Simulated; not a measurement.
# O4Bi2IEr, PBE: a self-consistent calculation at fixed positions

Program: an electronic-structure code (development build), plane waves with its own PAW datasets. The cell is disordered. It was generated, and needn't be a real material.

## Input

Lengths are in Å, energies in eV and positions fractional. Keys for the starting density, mixing and convergence are left out.

```yaml
crystal:
  lattice:
    - [5.662434, -0.478438, -0.757964]
    - [0.456236, 5.722563, -1.50199]
    - [-0.933934, -0.04285, 5.100361]
  atoms:
    - { symbol: O, position: [0.700538, 0.221143, 0.41887] }
    - { symbol: O, position: [0.851904, 0.363199, 0.829386] }
    - { symbol: O, position: [0.872524, 0.695511, 0.831843] }
    - { symbol: O, position: [0.888993, 0.387369, 0.254213] }
    - { symbol: Bi, position: [0.90897, 0.834167, 0.35366] }
    - { symbol: Bi, position: [0.460921, 0.78757, 0.53028] }
    - { symbol: I, position: [0.476481, 0.51753, 0.943914] }
    - { symbol: Er, position: [0.222825, 0.077239, 0.041183] }
kpoints:
  mp_grid: { grid: [4, 3, 4], shift: [0.5, 0.0, 0.0] }
magnetization:
  spin_polarized: false
scf:
  occupations: { method: fermi_dirac }
  lower_state_search: "off"
hamiltonian:
  pseudopotentials: { kind: paw }
  xc: pbe
basis:
  ecutwfc: 420
```

## Result

- Free energy: -46650.3347 eV per cell, -5831.2918 eV per atom (its zero depends on the PAW datasets)
- Energy extrapolated to zero smearing: -46649.9776 eV per cell
- Valence electrons: 93
- k-points at the start of the run: 24
- Spin: not polarised

Electrons near each atom are the smooth valence density's integral over a sphere (radii in Å: O 0.95, Bi 1.40, I 1.40, Er 1.40). The spheres may overlap, only waves up to 11 Å⁻¹ are summed, and the values aren't ionic charges.

| Atom | Electrons |
|---|---|
| O 1 | 5.32 |
| O 2 | 5.27 |
| O 3 | 5.39 |
| O 4 | 5.33 |
| Bi 5 | 12.71 |
| Bi 6 | 12.82 |
| I 7 | 15.06 |
| Er 8 | 19.85 |

Long-wave Fourier components of the smooth valence density, as its integral over the cell times exp(-iG·r), in electrons:

| h k l | d, Å | Re | Im |
|---|---|---|---|
| 0 1 0 | 5.702 | 2.75 | 6.99 |
| 1 0 0 | 5.446 | -2.67 | 0.08 |
| 0 0 1 | 4.744 | 12.6 | -5.32 |
| 1 0 -1 | 4.301 | 0.02 | -8.47 |
| 0 1 -1 | 4.270 | -1.88 | -3.91 |
| 1 -1 0 | 4.060 | 13.7 | -11.3 |
| 1 1 -1 | 3.827 | -2.99 | -15.7 |
| 1 1 0 | 3.827 | 6.65 | -20.6 |
| 0 1 1 | 3.235 | -8.25 | -24.7 |
| 1 -1 -1 | 3.141 | 25.2 | -14.6 |
| 1 0 1 | 3.127 | 0.12 | -25.7 |
| 1 -1 1 | 3.031 | 15.5 | -15.9 |
| 0 2 0 | 2.851 | -0.22 | 0.29 |
| 0 2 -1 | 2.809 | 21.9 | -19.1 |

This state isn't known to be the ground state.
